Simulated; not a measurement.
# AuYbO2KErS2, PBE +U: a self-consistent calculation at fixed positions

Program: an electronic-structure code (development build), plane waves with its own PAW datasets. The cell is a stack of two films. It was generated, and needn't be a real material.

## Input

Lengths are in Å, energies in eV and positions fractional. Keys for the starting density, mixing and convergence are left out.

```yaml
crystal:
  lattice:
    - [8.041315, -0.051387, 0.172746]
    - [0.023897, -3.701014, 0.046019]
    - [0.136111, -0.077967, 6.218502]
  atoms:
    - { symbol: Au, position: [0.651342, 0.87897, 0.25757] }
    - { symbol: Yb, position: [0.154935, 0.837367, 0.259522], spin: 1.0 }
    - { symbol: O, position: [0.066304, 0.351963, 0.074339] }
    - { symbol: O, position: [0.398496, 0.864638, 0.128025] }
    - { symbol: K, position: [0.363458, 0.1632, 0.64455] }
    - { symbol: Er, position: [0.884693, 0.18971, 0.634414], spin: 3.0 }
    - { symbol: S, position: [0.07936, 0.670405, 0.597289] }
    - { symbol: S, position: [0.653599, 0.658848, 0.691861] }
kpoints:
  mp_grid: { grid: [3, 5, 3], shift: [0.5, 0.0, 0.5] }
magnetization:
  spin_polarized: true
scf:
  occupations: { method: gaussian, width: 0.192 }
hamiltonian:
  pseudopotentials: { kind: paw }
  xc: pbe
  hubbard:
    projectors: all-electron-ortho-atomic
    sites: [{ species: Yb, l: f, u_eff: 3.08 }]
basis:
  ecutwfc: 420
```

## Result

- Free energy: -43510.3498 eV per cell, -5438.7937 eV per atom (its zero depends on the PAW datasets)
- Energy extrapolated to zero smearing: -43510.3143 eV per cell
- Valence electrons: 98
- k-points at the start of the run: 23
- Spin: collinear
- Total spin moment of the cell: about 4.0 μB

Electrons near each atom are the smooth valence density's integral over a sphere (radii in Å: Au 1.40, Yb 1.40, O 0.95, K 1.40, Er 1.40, S 1.32). The spheres may overlap, only waves up to 11 Å⁻¹ are summed, and the values aren't ionic charges. The spin moments are the program's own, from other spheres that don't overlap.

| Atom | Electrons | Spin moment, μB |
|---|---|---|
| Au 1 | 17.59 | 0.04 |
| Yb 2 | 22.34 | 0.76 |
| O 3 | 5.49 | 0.12 |
| O 4 | 5.50 | 0.18 |
| K 5 | 7.90 | 0.00 |
| Er 6 | 20.09 | 2.69 |
| S 7 | 5.82 | 0.02 |
| S 8 | 5.30 | 0.06 |

Eigenvalues of the Hubbard occupation matrices (spin up; spin down):

- Yb 2 4f: 0.99 1.00 1.00 1.00 1.00 1.00 1.00; 0.26 0.99 0.99 1.00 1.00 1.00 1.00

Long-wave Fourier components of the smooth valence density, as its integral over the cell times exp(-iG·r), in electrons:

| h k l | d, Å | Re | Im |
|---|---|---|---|
| 1 0 0 | 8.035 | 14.6 | -0.74 |
| 0 0 1 | 6.213 | -16.4 | -16.8 |
| 1 0 1 | 5.021 | -22.0 | -3.18 |
| 1 0 -1 | 4.816 | 6.96 | -13.4 |
| 2 0 0 | 4.018 | -4.56 | -14.0 |
| 0 1 0 | 3.700 | 25.0 | 10.7 |
| 2 0 1 | 3.442 | -35.8 | 0.27 |
| 1 1 0 | 3.376 | 7.19 | -9.58 |
| 1 -1 0 | 3.345 | -14.2 | 9.94 |
| 2 0 -1 | 3.309 | 40.3 | -17.2 |
| 0 1 1 | 3.214 | 29.0 | -8.01 |
| 0 1 -1 | 3.145 | -38.6 | 21.1 |
| 0 0 2 | 3.106 | -30.0 | -29.7 |
| 1 1 1 | 3.018 | -5.67 | -0.97 |

This state isn't known to be the ground state. An open f shell has many self-consistent states, and a run often ends in a higher one.
